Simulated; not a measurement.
# Ga2Sc2S8Na, a composed functional: a self-consistent calculation at fixed positions

Program: an electronic-structure code (development build), plane waves with its own PAW datasets. The cell is a crystal's, with a point defect. It was generated, and needn't be a real material.

## Input

Lengths are in Å, energies in eV and positions fractional. Keys for the starting density, mixing and convergence are left out.

```yaml
crystal:
  lattice:
    - [3.453367, 6.659862, -0.129426]
    - [-4.030503, 6.993071, 0.06658]
    - [-0.156991, -0.029062, 6.132496]
  atoms:
    - { symbol: Ga, position: [0.679648, 0.665534, 0.401201] }
    - { symbol: Ga, position: [0.362347, 0.323134, 0.620961] }
    - { symbol: Sc, position: [0.513647, 0.492497, 0.989358] }
    - { symbol: Sc, position: [0.979605, 0.480029, 0.994075] }
    - { symbol: S, position: [0.673226, 0.702886, 0.766613] }
    - { symbol: S, position: [0.328231, 0.318088, 0.208692] }
    - { symbol: S, position: [0.386383, 0.793783, 0.241544] }
    - { symbol: S, position: [0.842148, 0.327661, 0.234871] }
    - { symbol: S, position: [0.830865, 0.815191, 0.217389] }
    - { symbol: S, position: [0.179152, 0.168823, 0.785992] }
    - { symbol: S, position: [0.146602, 0.673079, 0.765707] }
    - { symbol: S, position: [0.634168, 0.183227, 0.746345] }
    - { symbol: Na, position: [0.981499, 0.001203, 0.507099] }
kpoints:
  mp_grid: { grid: [3, 3, 3], shift: [0.5, 0.5, 0.0] }
magnetization:
  spin_polarized: false
scf:
  occupations: { method: fermi_dirac, width: 0.1089 }
  lower_state_search: "off"
hamiltonian:
  pseudopotentials: { kind: paw }
  xc: { exchange: r2scan, correlation: pbe }
basis:
  ecutwfc: 500
```

## Result

- Free energy: -20606.8680 eV per cell, -1585.1437 eV per atom (its zero depends on the PAW datasets)
- Energy extrapolated to zero smearing: -20606.6662 eV per cell
- Valence electrons: 105
- k-points at the start of the run: 14
- Spin: not polarised

Electrons near each atom are the smooth valence density's integral over a sphere (radii in Å: Ga 1.40, Sc 1.40, S 1.32, Na 1.40). The spheres may overlap, only waves up to 11 Å⁻¹ are summed, and the values aren't ionic charges.

| Atom | Electrons |
|---|---|
| Ga 1 | 12.38 |
| Ga 2 | 12.52 |
| Sc 3 | 9.35 |
| Sc 4 | 9.63 |
| S 5 | 5.36 |
| S 6 | 5.21 |
| S 7 | 5.40 |
| S 8 | 5.39 |
| S 9 | 5.13 |
| S 10 | 5.15 |
| S 11 | 5.25 |
| S 12 | 5.74 |
| Na 13 | 8.26 |

Long-wave Fourier components of the smooth valence density, as its integral over the cell times exp(-iG·r), in electrons:

| h k l | d, Å | Re | Im |
|---|---|---|---|
| 1 1 0 | 6.806 | -6.75 | -0.22 |
| 0 1 0 | 6.793 | -22.2 | -1.36 |
| 1 0 0 | 6.312 | -5.91 | 5.13 |
| 0 0 1 | 6.126 | -2.46 | 2.71 |
| 0 1 1 | 4.646 | -4.04 | -1.38 |
| 1 1 -1 | 4.582 | 13.3 | -3.43 |
| 1 1 1 | 4.525 | -15.4 | -2.47 |
| 1 0 -1 | 4.511 | -10.3 | -0.34 |
| 0 1 -1 | 4.458 | -28.0 | -3.02 |
| 1 0 1 | 4.289 | 13.4 | -3.63 |
| 1 2 0 | 4.035 | 26.8 | 1.15 |
| 2 1 0 | 3.735 | 12.5 | -4.35 |
| 1 -1 0 | 3.728 | 27.0 | -2.97 |
| 2 2 0 | 3.403 | -1.17 | 6.12 |

This state isn't known to be the ground state.
